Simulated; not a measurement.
# Bi2CrBr4, PBE: a self-consistent calculation at fixed positions

Program: an electronic-structure code (development build), plane waves with its own PAW datasets. The cell is a known structure type with other elements put in, then strained and with its atoms displaced. It was generated, and needn't be a real material.

## Input

Lengths are in Å, energies in eV and positions fractional. Keys for the starting density, mixing and convergence are left out.

```yaml
crystal:
  lattice:
    - [-0.052607, 5.057995, -0.015143]
    - [5.056944, -0.052607, 0.002436]
    - [2.498433, 2.525914, -7.751932]
  atoms:
    - { symbol: Bi, position: [0.355186, 0.36357, 0.287229] }
    - { symbol: Bi, position: [0.642786, 0.63998, 0.721343] }
    - { symbol: Cr, position: [0.001918, 0.002947, 0.00375] }
    - { symbol: Br, position: [0.655095, 0.156935, 0.694884] }
    - { symbol: Br, position: [0.170473, 0.648638, 0.688398] }
    - { symbol: Br, position: [0.345411, 0.847819, 0.308627] }
    - { symbol: Br, position: [0.833412, 0.336679, 0.323624] }
kpoints:
  mp_grid: { grid: [4, 4, 3], shift: [0.0, 0.5, 0.5] }
magnetization:
  spin_polarized: false
scf:
  occupations: { method: fermi_dirac }
  lower_state_search: "off"
hamiltonian:
  pseudopotentials: { kind: paw }
  xc: pbe
basis:
  ecutwfc: 420
```

## Result

- Free energy: -39294.0312 eV per cell, -5613.4330 eV per atom (its zero depends on the PAW datasets)
- Energy extrapolated to zero smearing: -39293.6922 eV per cell
- Valence electrons: 72
- k-points at the start of the run: 24
- Spin: not polarised

Electrons near each atom are the smooth valence density's integral over a sphere (radii in Å: Bi 1.40, Cr 1.40, Br 1.40). The spheres may overlap, only waves up to 11 Å⁻¹ are summed, and the values aren't ionic charges.

| Atom | Electrons |
|---|---|
| Bi 1 | 13.03 |
| Bi 2 | 13.04 |
| Cr 3 | 12.58 |
| Br 4 | 6.30 |
| Br 5 | 6.31 |
| Br 6 | 6.30 |
| Br 7 | 6.31 |

Long-wave Fourier components of the smooth valence density, as its integral over the cell times exp(-iG·r), in electrons:

| h k l | d, Å | Re | Im |
|---|---|---|---|
| 0 0 1 | 7.745 | -1.80 | 0.08 |
| 1 0 1 | 4.816 | -2.78 | -0.33 |
| 0 1 0 | 4.808 | -2.95 | -0.39 |
| 0 1 1 | 4.805 | -1.84 | -0.15 |
| 1 0 0 | 4.799 | -3.10 | -0.28 |
| 0 0 2 | 3.873 | -18.7 | 1.00 |
| 1 0 2 | 3.624 | 26.6 | -0.92 |
| 0 1 -1 | 3.614 | 26.8 | 0.96 |
| 1 -1 0 | 3.613 | 14.0 | 0.74 |
| 0 1 2 | 3.611 | 27.1 | -1.70 |
| 1 0 -1 | 3.602 | 26.7 | 0.56 |
| 1 1 1 | 3.539 | 14.0 | -0.92 |
| 1 -1 1 | 3.281 | 11.4 | -0.35 |
| 1 -1 -1 | 3.268 | 11.2 | 0.10 |

This state isn't known to be the ground state.
